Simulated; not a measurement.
# Al3Sb3RuZr, r2SCAN: a self-consistent calculation at fixed positions

Program: an electronic-structure code (development build), plane waves with its own PAW datasets. The cell is a stack of two films. It was generated, and needn't be a real material.

## Input

Lengths are in Å, energies in eV and positions fractional. Keys for the starting density, mixing and convergence are left out.

```yaml
crystal:
  lattice:
    - [3.83901, -0.022864, 0.050535]
    - [1.117368, -3.530396, 0.02311]
    - [0.209252, -0.038919, 16.054393]
  atoms:
    - { symbol: Al, position: [0.574783, 0.865172, 0.105431] }
    - { symbol: Al, position: [0.896699, 0.217015, 0.381079] }
    - { symbol: Al, position: [0.212572, 0.546833, 0.659875] }
    - { symbol: Sb, position: [0.912812, 0.20569, 0.170514] }
    - { symbol: Sb, position: [0.226644, 0.557969, 0.44811] }
    - { symbol: Sb, position: [0.559841, 0.882721, 0.726178] }
    - { symbol: Ru, position: [0.001888, 0.575157, 0.951752] }
    - { symbol: Zr, position: [0.503563, 0.060586, 0.869313] }
kpoints:
  mp_grid: { grid: [5, 5, 2], shift: [0.0, 0.5, 0.5] }
magnetization:
  spin_polarized: false
scf:
  occupations: { method: cold, width: 0.1915 }
  lower_state_search: "off"
hamiltonian:
  pseudopotentials: { kind: paw }
  xc: r2scan
basis:
  ecutwfc: 500
```

## Result

- Free energy: -31198.5738 eV per cell, -3899.8217 eV per atom (its zero depends on the PAW datasets)
- Energy extrapolated to zero smearing: -31198.5730 eV per cell
- Valence electrons: 82
- k-points at the start of the run: 25
- Spin: not polarised

Electrons near each atom are the smooth valence density's integral over a sphere (radii in Å: Al 1.40, Sb 1.40, Ru 1.40, Zr 1.40). The spheres may overlap, only waves up to 11 Å⁻¹ are summed, and the values aren't ionic charges.

| Atom | Electrons |
|---|---|
| Al 1 | 2.20 |
| Al 2 | 2.15 |
| Al 3 | 2.12 |
| Sb 4 | 13.34 |
| Sb 5 | 13.35 |
| Sb 6 | 13.68 |
| Ru 7 | 14.95 |
| Zr 8 | 10.21 |

Long-wave Fourier components of the smooth valence density, as its integral over the cell times exp(-iG·r), in electrons:

| h k l | d, Å | Re | Im |
|---|---|---|---|
| 0 0 1 | 16.050 | 12.5 | 8.85 |
| 0 0 2 | 8.025 | 1.57 | 9.79 |
| 0 0 3 | 5.350 | -10.9 | -6.84 |
| 0 0 4 | 4.013 | 0.95 | 37.5 |
| 1 0 0 | 3.652 | 4.92 | -0.89 |
| 1 0 1 | 3.580 | 7.71 | -7.18 |
| 1 0 -1 | 3.543 | 9.83 | 30.9 |
| 0 1 0 | 3.524 | -2.57 | 3.32 |
| 0 1 1 | 3.445 | -9.09 | 3.58 |
| 0 1 -1 | 3.438 | 18.6 | -13.5 |
| 1 0 2 | 3.354 | 24.8 | -16.3 |
| 1 0 -2 | 3.295 | 3.87 | -10.4 |
| 0 1 2 | 3.232 | -29.7 | -3.41 |
| 0 1 -2 | 3.221 | -15.7 | 14.2 |

This state isn't known to be the ground state.
